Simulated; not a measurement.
# Cl6K2Ti, PBE: a self-consistent calculation at fixed positions

Program: an electronic-structure code (development build), plane waves with its own PAW datasets. The cell matches entry 1534275 of the Crystallography Open Database, at 1.027 times its volume per atom.

## Input

Lengths are in Å, energies in eV and positions fractional. Keys for the starting density, mixing and convergence are left out.

```yaml
crystal:
  lattice:
    - [0.0, 4.940047, 4.940047]
    - [4.940047, 0.0, 4.940047]
    - [4.940047, 4.940047, 0.0]
  atoms:
    - { symbol: Cl, position: [0.76, 0.24, 0.24] }
    - { symbol: Cl, position: [0.24, 0.76, 0.24] }
    - { symbol: Cl, position: [0.24, 0.76, 0.76] }
    - { symbol: Cl, position: [0.76, 0.24, 0.76] }
    - { symbol: Cl, position: [0.24, 0.24, 0.76] }
    - { symbol: Cl, position: [0.76, 0.76, 0.24] }
    - { symbol: K, position: [0.25, 0.25, 0.25] }
    - { symbol: K, position: [0.75, 0.75, 0.75] }
    - { symbol: Ti, position: [0.0, 0.0, 0.0] }
kpoints:
  mp_grid: { grid: [3, 3, 3], shift: [0.0, 0.0, 0.0] }
magnetization:
  spin_polarized: false
scf:
  occupations: { method: fermi_dirac }
  lower_state_search: "off"
hamiltonian:
  pseudopotentials: { kind: paw }
  xc: pbe
basis:
  ecutwfc: 420
```

## Result

- Free energy: -12068.3774 eV per cell, -1340.9308 eV per atom (its zero depends on the PAW datasets)
- Energy extrapolated to zero smearing: -12068.3773 eV per cell
- Valence electrons: 72
- k-points at the start of the run: 4
- Spin: not polarised

Electrons near each atom are the smooth valence density's integral over a sphere (radii in Å: Cl 1.28, K 1.40, Ti 1.40). The spheres may overlap, only waves up to 11 Å⁻¹ are summed, and the values aren't ionic charges.

| Atom | Electrons |
|---|---|
| Cl 1 | 6.22 |
| Cl 2 | 6.22 |
| Cl 3 | 6.22 |
| Cl 4 | 6.22 |
| Cl 5 | 6.22 |
| Cl 6 | 6.22 |
| K 7 | 7.78 |
| K 8 | 7.78 |
| Ti 9 | 10.97 |

Long-wave Fourier components of the smooth valence density, as its integral over the cell times exp(-iG·r), in electrons:

| h k l | d, Å | Re | Im |
|---|---|---|---|
| 0 0 1 | 5.704 | 12.2 | 0.00 |
| 0 1 0 | 5.704 | 12.2 | 0.00 |
| 1 0 0 | 5.704 | 12.2 | 0.00 |
| 1 1 1 | 5.704 | 12.2 | 0.00 |
| 0 1 1 | 4.940 | 6.76 | 0.00 |
| 1 0 1 | 4.940 | 6.76 | 0.00 |
| 1 1 0 | 4.940 | 6.76 | 0.00 |
| 0 1 -1 | 3.493 | 10.9 | 0.00 |
| 1 0 -1 | 3.493 | 10.9 | 0.00 |
| 1 1 2 | 3.493 | 10.9 | 0.00 |
| 1 2 1 | 3.493 | 10.9 | 0.00 |
| 1 -1 0 | 3.493 | 10.9 | 0.00 |
| 2 1 1 | 3.493 | 10.9 | 0.00 |
| 0 1 2 | 2.979 | 6.62 | 0.00 |

This state isn't known to be the ground state.
